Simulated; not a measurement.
# Br2Lu2O2, PBEsol: a self-consistent calculation at fixed positions

Program: an electronic-structure code (development build), plane waves with its own PAW datasets. The cell is a known structure type with other elements put in, at an estimated volume. It was generated, and needn't be a real material.

## Input

Lengths are in Å, energies in eV and positions fractional. Keys for the starting density, mixing and convergence are left out.

```yaml
crystal:
  lattice:
    - [3.770772, 0.0, 0.0]
    - [0.0, 3.770772, 0.0]
    - [0.0, 0.0, 8.278421]
  atoms:
    - { symbol: Br, position: [0.0, 0.5, 0.67] }
    - { symbol: Br, position: [0.5, 0.0, 0.33] }
    - { symbol: Lu, position: [0.0, 0.5, 0.133] }
    - { symbol: Lu, position: [0.5, 0.0, 0.867] }
    - { symbol: O, position: [0.0, 0.0, 0.0] }
    - { symbol: O, position: [0.5, 0.5, 0.0] }
kpoints:
  mp_grid: { grid: [5, 5, 2], shift: [0.5, 0.5, 0.0] }
magnetization:
  spin_polarized: false
scf:
  occupations: { method: gaussian, width: 0.1598 }
  lower_state_search: "off"
hamiltonian:
  pseudopotentials: { kind: paw }
  xc: pbesol
basis:
  ecutwfc: 420
```

## Result

- Free energy: -35829.8058 eV per cell, -5971.6343 eV per atom (its zero depends on the PAW datasets)
- Energy extrapolated to zero smearing: -35829.8058 eV per cell
- Valence electrons: 76
- k-points at the start of the run: 12
- Spin: not polarised

Electrons near each atom are the smooth valence density's integral over a sphere (radii in Å: Br 1.40, Lu 1.40, O 0.95). The spheres may overlap, only waves up to 11 Å⁻¹ are summed, and the values aren't ionic charges.

| Atom | Electrons |
|---|---|
| Br 1 | 6.10 |
| Br 2 | 6.10 |
| Lu 3 | 23.08 |
| Lu 4 | 23.08 |
| O 5 | 5.79 |
| O 6 | 5.79 |

Long-wave Fourier components of the smooth valence density, as its integral over the cell times exp(-iG·r), in electrons:

| h k l | d, Å | Re | Im |
|---|---|---|---|
| 0 0 1 | 8.278 | 37.0 | 0.00 |
| 0 0 2 | 4.139 | 1.91 | 0.00 |
| 0 1 1 | 3.432 | 0.00 | 21.0 |
| 0 1 -1 | 3.432 | 0.00 | -21.0 |
| 1 0 1 | 3.432 | 0.00 | -21.0 |
| 1 0 -1 | 3.432 | 0.00 | 21.0 |
| 0 1 2 | 2.788 | 0.00 | 37.0 |
| 0 1 -2 | 2.788 | 0.00 | -37.0 |
| 1 0 2 | 2.788 | 0.00 | -37.0 |
| 1 0 -2 | 2.788 | 0.00 | 37.0 |
| 0 0 3 | 2.760 | -13.1 | 0.00 |
| 1 1 0 | 2.666 | -28.0 | 0.00 |
| 1 -1 0 | 2.666 | -28.0 | 0.00 |
| 1 1 1 | 2.538 | -10.9 | 0.00 |

This state isn't known to be the ground state.
